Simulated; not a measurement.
# Ho4Se4, PBE: a self-consistent calculation at fixed positions

Program: an electronic-structure code (development build), plane waves with its own PAW datasets. The cell is strained, with displaced atoms. It was generated, and needn't be a real material.

## Input

Lengths are in Å, energies in eV and positions fractional. Keys for the starting density, mixing and convergence are left out.

```yaml
crystal:
  lattice:
    - [-2.806997, 2.96448, 5.758952]
    - [2.844452, -2.912, 5.751439]
    - [2.647742, 2.760258, 0.022484]
  atoms:
    - { symbol: Ho, position: [0.964026, 0.985961, 0.016181] }
    - { symbol: Ho, position: [0.993846, 0.484036, 0.511802] }
    - { symbol: Ho, position: [0.520197, 0.982071, 0.508371] }
    - { symbol: Ho, position: [0.501209, 0.512847, 0.024506] }
    - { symbol: Se, position: [0.249176, 0.227413, 0.001084] }
    - { symbol: Se, position: [0.243527, 0.711497, 0.449835] }
    - { symbol: Se, position: [0.776429, 0.270758, 0.501676] }
    - { symbol: Se, position: [0.743135, 0.763156, 0.001387] }
kpoints:
  mp_grid: { grid: [3, 3, 5], shift: [0.0, 0.5, 0.0] }
magnetization:
  spin_polarized: false
scf:
  occupations: { method: fermi_dirac }
  lower_state_search: "off"
hamiltonian:
  pseudopotentials: { kind: paw }
  xc: pbe
basis:
  ecutwfc: 420
```

## Result

- Free energy: -67157.9057 eV per cell, -8394.7382 eV per atom (its zero depends on the PAW datasets)
- Energy extrapolated to zero smearing: -67156.6257 eV per cell
- Valence electrons: 148
- k-points at the start of the run: 23
- Spin: not polarised

Electrons near each atom are the smooth valence density's integral over a sphere (radii in Å: Ho 1.40, Se 1.40). The spheres may overlap, only waves up to 11 Å⁻¹ are summed, and the values aren't ionic charges.

| Atom | Electrons |
|---|---|
| Ho 1 | 19.13 |
| Ho 2 | 19.17 |
| Ho 3 | 19.14 |
| Ho 4 | 19.15 |
| Se 5 | 15.21 |
| Se 6 | 15.33 |
| Se 7 | 15.37 |
| Se 8 | 15.45 |

Long-wave Fourier components of the smooth valence density, as its integral over the cell times exp(-iG·r), in electrons:

| h k l | d, Å | Re | Im |
|---|---|---|---|
| 1 0 0 | 6.654 | 2.14 | 7.25 |
| 0 1 0 | 6.645 | -2.18 | 3.19 |
| 1 1 0 | 5.755 | -1.83 | 0.04 |
| 1 -1 0 | 4.073 | 0.35 | 11.2 |
| 0 0 1 | 3.822 | 0.41 | -5.99 |
| 2 1 0 | 3.473 | 5.39 | 3.60 |
| 1 2 0 | 3.469 | -17.2 | 9.53 |
| 1 0 1 | 3.372 | -6.78 | 1.53 |
| 0 1 -1 | 3.351 | 2.93 | 1.87 |
| 2 0 0 | 3.327 | 10.2 | 5.36 |
| 0 2 0 | 3.322 | 12.8 | 2.61 |
| 0 1 1 | 3.276 | 10.8 | 4.37 |
| 1 0 -1 | 3.259 | 0.31 | -0.48 |
| 1 1 1 | 3.200 | 13.1 | -4.47 |

This state isn't known to be the ground state.
